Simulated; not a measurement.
# U2S4, a composed functional: a self-consistent calculation at fixed positions

Program: an electronic-structure code (development build), plane waves with its own PAW datasets. The cell is a known structure type with other elements put in, at an estimated volume. It was generated, and needn't be a real material.

## Input

Lengths are in Å, energies in eV and positions fractional. Keys for the starting density, mixing and convergence are left out.

```yaml
crystal:
  lattice:
    - [3.968199, 0.0, 0.0]
    - [0.0, 3.968199, 0.0]
    - [0.0, 0.0, 8.012884]
  atoms:
    - { symbol: U, position: [0.0, 0.0, 0.018], spin: 2.0 }
    - { symbol: U, position: [0.5, 0.5, 0.482], spin: -2.0 }
    - { symbol: S, position: [0.0, 0.0, 0.385], spin: 0.0 }
    - { symbol: S, position: [0.5, 0.5, 0.115], spin: 0.0 }
    - { symbol: S, position: [0.5, 0.0, 0.75], spin: 0.0 }
    - { symbol: S, position: [0.0, 0.5, 0.75], spin: 0.0 }
kpoints:
  mp_grid: { grid: [3, 3, 1], shift: [0, 0, 0] }
magnetization:
  spin_polarized: true
scf:
  occupations: { method: fermi_dirac, width: 0.0471 }
hamiltonian:
  pseudopotentials: { kind: paw }
  xc:
    exchange: pbe
    correlation: pbe
    exx: { coeff: 0.128, omega: 0.237 }
basis:
  ecutwfc: 420
```

## Result

The hybrid ran on the mesh above. Its free energy and density were then corrected to a 5×5×3 mesh, by adding the change that a PBE run showed between the two meshes.

- Free energy: -31797.8946 eV per cell, -5299.6491 eV per atom (its zero depends on the PAW datasets)
- Valence electrons: 52
- Spin: collinear
- Total spin moment of the cell: about -0.4 μB

Electrons near each atom are the smooth valence density's integral over a sphere (radii in Å: U 1.40, S 1.32). The spheres may overlap, only waves up to 11 Å⁻¹ are summed, and the values aren't ionic charges. The spin moments are the program's own, from other spheres that don't overlap.

| Atom | Electrons | Spin moment, μB |
|---|---|---|
| U 1 | 10.78 | 2.20 |
| U 2 | 10.83 | -2.41 |
| S 3 | 5.42 | 0.03 |
| S 4 | 5.42 | -0.04 |
| S 5 | 5.31 | -0.04 |
| S 6 | 5.31 | -0.04 |

Long-wave Fourier components of the smooth valence density, as the integral over the cell of the density times exp(-iG·r), in electrons:

| h k l | d, Å | Re | Im |
|---|---|---|---|
| 0 0 1 | 8.013 | -0.03 | 0.95 |
| 0 0 2 | 4.006 | 8.88 | 0.02 |
| 0 1 0 | 3.968 | -0.02 | 0.00 |
| 0 1 1 | 3.556 | 8.77 | 0.00 |
| 0 1 -1 | 3.556 | 8.77 | 0.00 |
| 1 0 1 | 3.556 | 8.76 | 0.00 |
| 1 0 -1 | 3.556 | 8.76 | 0.00 |
| 0 1 2 | 2.819 | -0.07 | 2.53 |
| 0 1 -2 | 2.819 | -0.07 | -2.53 |
| 1 0 2 | 2.819 | -0.05 | 2.54 |
| 1 0 -2 | 2.819 | -0.05 | -2.54 |
| 1 1 0 | 2.806 | 9.87 | 0.00 |
| 1 -1 0 | 2.806 | 9.87 | 0.00 |
| 0 0 3 | 2.671 | -0.07 | -10.5 |

This state isn't known to be the ground state. The atoms' spin moments are those before the correction to the finer mesh. An open f shell has many self-consistent states, and a run often ends in a higher one.
